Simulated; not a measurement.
# In6Ho2, PBE +U: a self-consistent calculation at fixed positions

Program: an electronic-structure code (development build), plane waves with its own PAW datasets. The cell matches entry 2310947 of the Crystallography Open Database, at 0.990 times its volume per atom.

## Input

Lengths are in Å, energies in eV and positions fractional. Keys for the starting density, mixing and convergence are left out.

```yaml
crystal:
  lattice:
    - [4.55516255, 4.55516255, 0.0]
    - [0.0, 4.55516255, 4.55516255]
    - [4.55516255, 0.0, 4.55516255]
  atoms:
    - { symbol: In, position: [0.0, 0.5, 0.0] }
    - { symbol: In, position: [0.5, 0.0, 0.5] }
    - { symbol: In, position: [0.0, 0.0, 0.5] }
    - { symbol: In, position: [0.5, 0.5, 0.0] }
    - { symbol: In, position: [0.0, 0.5, 0.5] }
    - { symbol: In, position: [0.5, 0.0, 0.0] }
    - { symbol: Ho, position: [0.0, 0.0, 0.0], spin: 4.0 }
    - { symbol: Ho, position: [0.5, 0.5, 0.5], spin: -4.0 }
kpoints:
  mp_grid: { grid: [4, 4, 4], shift: [0.0, 0.0, 0.0] }
magnetization:
  spin_polarized: true
scf:
  occupations: { method: fermi_dirac }
hamiltonian:
  pseudopotentials: { kind: paw }
  xc: pbe
  hubbard:
    projectors: all-electron-ortho-atomic
    sites: [{ species: Ho, l: f, u_eff: 6.69 }]
basis:
  ecutwfc: 420
```

## Result

- Free energy: -56227.4510 eV per cell, -7028.4314 eV per atom (its zero depends on the PAW datasets)
- Energy extrapolated to zero smearing: -56227.3988 eV per cell
- Valence electrons: 120
- k-points at the start of the run: 36 (the crystal's symmetry wasn't imposed)
- Spin: collinear
- Total spin moment of the cell: about 0.0 μB

Electrons near each atom are the smooth valence density's integral over a sphere (radii in Å: In 1.40, Ho 1.40). The spheres may overlap, only waves up to 11 Å⁻¹ are summed, and the values aren't ionic charges. The spin moments are the program's own, from other spheres that don't overlap.

| Atom | Electrons | Spin moment, μB |
|---|---|---|
| In 1 | 11.52 | 0.00 |
| In 2 | 11.52 | 0.00 |
| In 3 | 11.52 | 0.00 |
| In 4 | 11.52 | 0.00 |
| In 5 | 11.52 | 0.00 |
| In 6 | 11.52 | 0.00 |
| Ho 7 | 18.81 | 4.08 |
| Ho 8 | 18.81 | -4.08 |

Long-wave Fourier components of the smooth valence density, as its integral over the cell times exp(-iG·r), in electrons:

| h k l | d, Å | Re | Im |
|---|---|---|---|
| 0 1 1 | 4.555 | 13.6 | 0.00 |
| 1 0 1 | 4.555 | 13.6 | 0.00 |
| 1 1 0 | 4.555 | 13.6 | 0.00 |
| 0 1 -1 | 3.221 | 11.8 | 0.00 |
| 1 0 -1 | 3.221 | 11.8 | 0.00 |
| 1 1 2 | 3.221 | 11.8 | 0.00 |
| 1 2 1 | 3.221 | 11.8 | 0.00 |
| 1 -1 0 | 3.221 | 11.8 | 0.00 |
| 2 1 1 | 3.221 | 11.8 | 0.00 |
| 0 0 2 | 2.630 | 63.9 | 0.00 |
| 0 2 0 | 2.630 | 63.9 | 0.00 |
| 2 0 0 | 2.630 | 63.9 | 0.00 |
| 2 2 2 | 2.630 | 63.9 | 0.00 |
| 0 2 2 | 2.278 | 54.9 | 0.00 |

This state isn't known to be the ground state. An open f shell has many self-consistent states, and a run often ends in a higher one.
